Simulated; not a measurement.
# OsF6K, r2SCAN: a self-consistent calculation at fixed positions

Program: an electronic-structure code (development build), plane waves with its own PAW datasets. The cell matches entry 4031639 of the Crystallography Open Database, at 0.980 times its volume per atom.

## Input

Lengths are in Å, energies in eV and positions fractional. Keys for the starting density, mixing and convergence are left out.

```yaml
crystal:
  lattice:
    - [4.957842, 0.0, 0.0]
    - [-0.619666, 4.918962, 0.0]
    - [-0.619666, -0.702621, 4.868529]
  atoms:
    - { symbol: Os, position: [0.0, 0.0, 0.0] }
    - { symbol: F, position: [0.717, 0.789, 0.103] }
    - { symbol: F, position: [0.103, 0.717, 0.789] }
    - { symbol: F, position: [0.789, 0.103, 0.717] }
    - { symbol: F, position: [0.283, 0.211, 0.897] }
    - { symbol: F, position: [0.897, 0.283, 0.211] }
    - { symbol: F, position: [0.211, 0.897, 0.283] }
    - { symbol: K, position: [0.5, 0.5, 0.5] }
kpoints:
  mp_grid: { grid: [4, 4, 4], shift: [0.5, 0.5, 0.5] }
magnetization:
  spin_polarized: false
scf:
  occupations: { method: fermi_dirac }
  lower_state_search: "off"
hamiltonian:
  pseudopotentials: { kind: paw }
  xc: r2scan
basis:
  ecutwfc: 500
```

## Result

- Free energy: -17798.3088 eV per cell, -2224.7886 eV per atom (its zero depends on the PAW datasets)
- Energy extrapolated to zero smearing: -17798.1245 eV per cell
- Valence electrons: 67
- k-points at the start of the run: 12
- Spin: not polarised

Electrons near each atom are the smooth valence density's integral over a sphere (radii in Å: Os 1.40, F 0.96, K 1.40). The spheres may overlap, only waves up to 11 Å⁻¹ are summed, and the values aren't ionic charges.

| Atom | Electrons |
|---|---|
| Os 1 | 16.85 |
| F 2 | 6.81 |
| F 3 | 6.81 |
| F 4 | 6.81 |
| F 5 | 6.81 |
| F 6 | 6.81 |
| F 7 | 6.81 |
| K 8 | 7.79 |

Long-wave Fourier components of the smooth valence density, as its integral over the cell times exp(-iG·r), in electrons:

| h k l | d, Å | Re | Im |
|---|---|---|---|
| 0 0 1 | 4.869 | 16.1 | 0.00 |
| 0 1 0 | 4.869 | 16.1 | 0.00 |
| 1 0 0 | 4.869 | 16.1 | 0.00 |
| 0 1 -1 | 3.718 | 13.4 | 0.00 |
| 1 -1 0 | 3.718 | 13.4 | 0.00 |
| 1 0 -1 | 3.718 | 13.4 | 0.00 |
| 1 0 1 | 3.220 | 17.0 | 0.00 |
| 0 1 1 | 3.220 | 17.0 | 0.00 |
| 1 1 0 | 3.220 | 17.0 | 0.00 |
| 1 -1 1 | 2.955 | 10.4 | 0.00 |
| 1 -1 -1 | 2.955 | 10.4 | 0.00 |
| 1 1 -1 | 2.955 | 10.4 | 0.00 |
| 1 1 1 | 2.479 | -19.6 | 0.00 |
| 0 0 2 | 2.434 | -3.58 | 0.00 |

This state isn't known to be the ground state.
